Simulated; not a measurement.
# Pt, PBE: a self-consistent calculation at fixed positions

Program: an electronic-structure code (development build), plane waves with its own PAW datasets. The system is an isolated atom, molecule or cluster in a periodic box.

## Input

Lengths are in Å, energies in eV and positions fractional. Keys for the starting density, mixing and convergence are left out.

```yaml
crystal:
  lattice:
    - [9.667277, 0.0, 0.0]
    - [0.0, 9.667277, 0.0]
    - [0.0, 0.0, 9.667277]
  atoms:
    - { symbol: Pt, position: [0.5, 0.5, 0.5], spin: 2.0 }
kpoints:
  mp_grid: { grid: [1, 1, 1], shift: [0.0, 0.0, 0.0] }
magnetization:
  spin_polarized: true
scf:
  occupations: { method: fermi_dirac, width: 0.0498 }
hamiltonian:
  pseudopotentials: { kind: paw }
  xc: pbe
basis:
  ecutwfc: 420
```

## Result

- Free energy: -12517.5449 eV per cell, -12517.5449 eV per atom (its zero depends on the PAW datasets)
- Energy extrapolated to zero smearing: -12517.5090 eV per cell
- Valence electrons: 18
- k-points at the start of the run: 1 (the crystal's symmetry wasn't imposed)
- Spin: collinear
- Total spin moment of the cell: about 2.0 μB

Electrons near each atom are the smooth valence density's integral over a sphere (radii in Å: Pt 1.40). The spheres may overlap, only waves up to 11 Å⁻¹ are summed, and the values aren't ionic charges. The spin moments are the program's own, from other spheres that don't overlap.

| Atom | Electrons | Spin moment, μB |
|---|---|---|
| Pt 1 | 16.45 | 2.00 |

Long-wave Fourier components of the smooth valence density, as its integral over the cell times exp(-iG·r), in electrons:

| h k l | d, Å | Re | Im |
|---|---|---|---|
| 0 0 1 | 9.667 | -17.0 | 0.00 |
| 0 1 0 | 9.667 | -17.0 | 0.00 |
| 1 0 0 | 9.667 | -17.0 | 0.00 |
| 0 1 1 | 6.836 | 16.1 | 0.00 |
| 0 1 -1 | 6.836 | 16.1 | 0.00 |
| 1 0 1 | 6.836 | 16.1 | 0.00 |
| 1 0 -1 | 6.836 | 16.1 | 0.00 |
| 1 1 0 | 6.836 | 16.1 | 0.00 |
| 1 -1 0 | 6.836 | 16.1 | 0.00 |
| 1 1 1 | 5.581 | -15.3 | 0.00 |
| 1 1 -1 | 5.581 | -15.3 | 0.00 |
| 1 -1 1 | 5.581 | -15.3 | 0.00 |
| 1 -1 -1 | 5.581 | -15.3 | 0.00 |
| 0 0 2 | 4.834 | 14.6 | 0.00 |

This state isn't known to be the ground state.
